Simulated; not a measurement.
# Ba4Sb4Zn2, PBE: a self-consistent calculation at fixed positions

Program: an electronic-structure code (development build), plane waves with its own PAW datasets. The cell is strained, with displaced atoms. It was generated, and needn't be a real material.

## Input

Lengths are in Å, energies in eV and positions fractional. Keys for the starting density, mixing and convergence are left out.

```yaml
crystal:
  lattice:
    - [0.066561, -0.022601, 6.969]
    - [7.008994, -3.513925, 3.563759]
    - [6.992831, 3.612963, -3.428596]
  atoms:
    - { symbol: Ba, position: [0.30582, 0.095646, 0.660547] }
    - { symbol: Ba, position: [0.625076, 0.015629, 0.319701] }
    - { symbol: Ba, position: [0.238309, 0.645136, 0.07236] }
    - { symbol: Ba, position: [0.763134, 0.350465, 0.905624] }
    - { symbol: Sb, position: [0.332884, 0.799808, 0.41693] }
    - { symbol: Sb, position: [0.69136, 0.217747, 0.561697] }
    - { symbol: Sb, position: [0.172541, 0.414795, 0.801427] }
    - { symbol: Sb, position: [0.816462, 0.588465, 0.223097] }
    - { symbol: Zn, position: [0.235805, 0.499258, 0.503139] }
    - { symbol: Zn, position: [0.717285, 0.52214, 0.5158] }
kpoints:
  mp_grid: { grid: [4, 3, 3], shift: [0.5, 0.0, 0.0] }
magnetization:
  spin_polarized: false
scf:
  occupations: { method: fermi_dirac }
  lower_state_search: "off"
hamiltonian:
  pseudopotentials: { kind: paw }
  xc: pbe
basis:
  ecutwfc: 420
```

## Result

- Free energy: -56380.7432 eV per cell, -5638.0743 eV per atom (its zero depends on the PAW datasets)
- Energy extrapolated to zero smearing: -56380.7320 eV per cell
- Valence electrons: 124
- k-points at the start of the run: 18
- Spin: not polarised

Electrons near each atom are the smooth valence density's integral over a sphere (radii in Å: Ba 1.40, Sb 1.40, Zn 1.40). The spheres may overlap, only waves up to 11 Å⁻¹ are summed, and the values aren't ionic charges.

| Atom | Electrons |
|---|---|
| Ba 1 | 7.40 |
| Ba 2 | 7.39 |
| Ba 3 | 7.37 |
| Ba 4 | 7.40 |
| Sb 5 | 13.34 |
| Sb 6 | 13.31 |
| Sb 7 | 13.29 |
| Sb 8 | 13.24 |
| Zn 9 | 11.37 |
| Zn 10 | 11.69 |

Long-wave Fourier components of the smooth valence density, as its integral over the cell times exp(-iG·r), in electrons:

| h k l | d, Å | Re | Im |
|---|---|---|---|
| 0 1 1 | 6.999 | 29.5 | -2.45 |
| 0 0 1 | 6.372 | -33.3 | -0.34 |
| 0 1 0 | 6.299 | -32.9 | -3.77 |
| 1 1 0 | 6.286 | -2.14 | -1.69 |
| 1 0 -1 | 6.191 | 3.75 | -6.42 |
| 1 1 -1 | 4.991 | -1.43 | 3.02 |
| 1 0 0 | 4.958 | -6.73 | -0.53 |
| 1 1 1 | 4.092 | -16.4 | 2.37 |
| 1 2 0 | 4.071 | 23.1 | 1.03 |
| 1 0 -2 | 4.056 | -21.5 | 0.03 |
| 1 -1 -1 | 4.001 | 19.4 | -2.38 |
| 0 1 2 | 3.926 | -13.4 | 1.12 |
| 1 2 1 | 3.912 | -6.71 | -3.19 |
| 0 2 1 | 3.875 | -19.8 | 3.47 |

This state isn't known to be the ground state.
